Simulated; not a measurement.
# GdSe, PBE +U: a self-consistent calculation at fixed positions

Program: an electronic-structure code (development build), plane waves with its own PAW datasets. The cell is a known structure type with other elements put in, then strained and with its atoms displaced. It was generated, and needn't be a real material.

## Input

Lengths are in Å, energies in eV and positions fractional. Keys for the starting density, mixing and convergence are left out.

```yaml
crystal:
  lattice:
    - [0.001875, 2.856642, 2.879114]
    - [2.869011, 0.001885, 2.879105]
    - [2.863034, 2.850655, 0.007863]
  atoms:
    - { symbol: Gd, position: [0.416679, 0.480741, 0.574035] }
    - { symbol: Se, position: [0.018095, 0.973667, 0.030923] }
kpoints:
  mp_grid: { grid: [5, 5, 6], shift: [0.0, 0.5, 0.5] }
magnetization:
  spin_polarized: true
scf:
  occupations: { method: fermi_dirac, width: 0.0902 }
hamiltonian:
  pseudopotentials: { kind: paw }
  xc: pbe
  hubbard:
    projectors: all-electron-ortho-atomic
    sites: [{ species: Gd, l: f, u_eff: 6.74 }]
basis:
  ecutwfc: 420
```

## Result

- Free energy: -14804.1721 eV per cell, -7402.0860 eV per atom (its zero depends on the PAW datasets)
- Energy extrapolated to zero smearing: -14804.1569 eV per cell
- Valence electrons: 34
- k-points at the start of the run: 75
- Spin: collinear
- Total spin moment of the cell: about 7.3 μB

Electrons near each atom are the smooth valence density's integral over a sphere (radii in Å: Gd 1.40, Se 1.40). The spheres may overlap, only waves up to 11 Å⁻¹ are summed, and the values aren't ionic charges. The spin moments are the program's own, from other spheres that don't overlap.

| Atom | Electrons | Spin moment, μB |
|---|---|---|
| Gd 1 | 15.86 | 7.04 |
| Se 2 | 15.33 | -0.03 |

Eigenvalues of the Hubbard occupation matrices (spin up; spin down):

- Gd 1 4f: 1.00 1.00 1.00 1.00 1.00 1.00 1.00; 0.00 0.00 0.00 0.00 0.01 0.01 0.01

Long-wave Fourier components of the smooth valence density, as its integral over the cell times exp(-iG·r), in electrons:

| h k l | d, Å | Re | Im |
|---|---|---|---|
| 1 1 1 | 3.312 | 0.42 | -3.68 |
| 1 0 0 | 3.309 | 1.78 | -6.99 |
| 0 1 0 | 3.309 | 0.28 | 0.56 |
| 0 0 1 | 3.300 | 1.35 | 2.82 |
| 1 1 0 | 2.875 | 18.6 | 6.56 |
| 0 1 1 | 2.865 | 20.0 | -3.67 |
| 1 0 1 | 2.853 | 20.0 | -2.61 |
| 1 2 1 | 2.032 | 14.2 | 2.13 |
| 2 1 1 | 2.028 | 12.7 | 2.25 |
| 1 0 -1 | 2.027 | 11.5 | 6.13 |
| 1 -1 0 | 2.023 | 13.6 | 0.39 |
| 0 1 -1 | 2.022 | 12.8 | 6.39 |
| 1 1 2 | 2.020 | 13.7 | -4.45 |
| 2 2 1 | 1.734 | 3.17 | -4.28 |

This state isn't known to be the ground state.
